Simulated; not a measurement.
# W4Rh12Hf2Cu2O8, RPBE: a self-consistent calculation at fixed positions

Program: an electronic-structure code (development build), plane waves with its own PAW datasets. The cell is a stack of two films. It was generated, and needn't be a real material.

## Input

Lengths are in Å, energies in eV and positions fractional. Keys for the starting density, mixing and convergence are left out.

```yaml
crystal:
  lattice:
    - [4.703287, 0.014757, 0.038142]
    - [0.016505, 5.345145, 0.049489]
    - [0.123452, 0.143215, 15.346846]
  atoms:
    - { symbol: W, position: [0.953773, 0.587879, 0.196635] }
    - { symbol: W, position: [0.965031, 0.056303, 0.518681] }
    - { symbol: W, position: [0.431536, 0.094607, 0.100016] }
    - { symbol: W, position: [0.444034, 0.592469, 0.406467] }
    - { symbol: Rh, position: [0.940299, 0.104614, 0.207371] }
    - { symbol: Rh, position: [0.947507, 0.582216, 0.504198] }
    - { symbol: Rh, position: [0.44737, 0.310382, 0.263172] }
    - { symbol: Rh, position: [0.464045, 0.824493, 0.555878] }
    - { symbol: Rh, position: [0.956535, 0.856489, 0.047641] }
    - { symbol: Rh, position: [0.947755, 0.343261, 0.345738] }
    - { symbol: Rh, position: [0.457164, 0.591142, 0.097685] }
    - { symbol: Rh, position: [0.44594, 0.077119, 0.411679] }
    - { symbol: Rh, position: [0.951804, 0.349244, 0.05562] }
    - { symbol: Rh, position: [0.966367, 0.82191, 0.363073] }
    - { symbol: Rh, position: [0.440298, 0.838918, 0.256118] }
    - { symbol: Rh, position: [0.451816, 0.323835, 0.561507] }
    - { symbol: Hf, position: [0.274516, 0.708992, 0.851373] }
    - { symbol: Hf, position: [0.769603, 0.203589, 0.844569] }
    - { symbol: Cu, position: [0.253418, 0.204555, 0.694114] }
    - { symbol: Cu, position: [0.773658, 0.713339, 0.688083] }
    - { symbol: O, position: [0.963268, 0.882239, 0.936598] }
    - { symbol: O, position: [0.454367, 0.029402, 0.933962] }
    - { symbol: O, position: [0.617794, 0.530919, 0.926755] }
    - { symbol: O, position: [0.088316, 0.356759, 0.927436] }
    - { symbol: O, position: [0.593643, 0.881423, 0.768349] }
    - { symbol: O, position: [0.107774, 0.026111, 0.767662] }
    - { symbol: O, position: [0.972033, 0.528476, 0.770718] }
    - { symbol: O, position: [0.467907, 0.356992, 0.766073] }
kpoints:
  mp_grid: { grid: [4, 4, 2], shift: [0.5, 0.5, 0.0] }
magnetization:
  spin_polarized: false
scf:
  occupations: { method: fermi_dirac, width: 0.0197 }
  lower_state_search: "off"
hamiltonian:
  pseudopotentials: { kind: paw }
  xc: rpbe
basis:
  ecutwfc: 420
```

## Result

- Free energy: -167790.1907 eV per cell, -5992.5068 eV per atom (its zero depends on the PAW datasets)
- Energy extrapolated to zero smearing: -167790.1745 eV per cell
- Valence electrons: 398
- k-points at the start of the run: 16
- Spin: not polarised

Electrons near each atom are the smooth valence density's integral over a sphere (radii in Å: W 1.40, Rh 1.40, Hf 1.40, Cu 1.40, O 0.95). The spheres may overlap, only waves up to 11 Å⁻¹ are summed, and the values aren't ionic charges.

| Atom | Electrons |
|---|---|
| W 1 | 12.40 |
| W 2 | 12.23 |
| W 3 | 12.17 |
| W 4 | 12.45 |
| Rh 5 | 16.50 |
| Rh 6 | 16.42 |
| Rh 7 | 16.48 |
| Rh 8 | 16.42 |
| Rh 9 | 16.94 |
| Rh 10 | 16.48 |
| Rh 11 | 16.26 |
| Rh 12 | 16.47 |
| Rh 13 | 16.44 |
| Rh 14 | 16.49 |
| Rh 15 | 16.42 |
| Rh 16 | 16.34 |
| Hf 17 | 23.96 |
| Hf 18 | 24.12 |
| Cu 19 | 20.15 |
| Cu 20 | 19.14 |
| O 21 | 5.81 |
| O 22 | 5.53 |
| O 23 | 5.54 |
| O 24 | 5.59 |
| O 25 | 5.73 |
| O 26 | 5.85 |
| O 27 | 5.69 |
| O 28 | 5.75 |

Long-wave Fourier components of the smooth valence density, as its integral over the cell times exp(-iG·r), in electrons:

| h k l | d, Å | Re | Im |
|---|---|---|---|
| 0 0 1 | 15.343 | -3.83 | -8.87 |
| 0 0 2 | 7.672 | -15.7 | 17.1 |
| 0 1 0 | 5.344 | 4.38 | 0.01 |
| 0 0 3 | 5.114 | -26.8 | -12.0 |
| 0 1 1 | 5.076 | -3.92 | -2.96 |
| 0 1 -1 | 5.018 | 0.57 | -3.61 |
| 1 0 0 | 4.703 | 2.68 | -3.11 |
| 1 0 1 | 4.517 | 18.4 | -1.11 |
| 1 0 -1 | 4.476 | 18.9 | 12.0 |
| 0 1 2 | 4.424 | -4.99 | 16.3 |
| 0 1 -2 | 4.348 | -4.07 | 9.64 |
| 1 0 2 | 4.038 | 6.26 | 9.65 |
| 1 0 -2 | 3.981 | 6.37 | -5.06 |
| 0 0 4 | 3.836 | -3.39 | -32.0 |

This state isn't known to be the ground state.
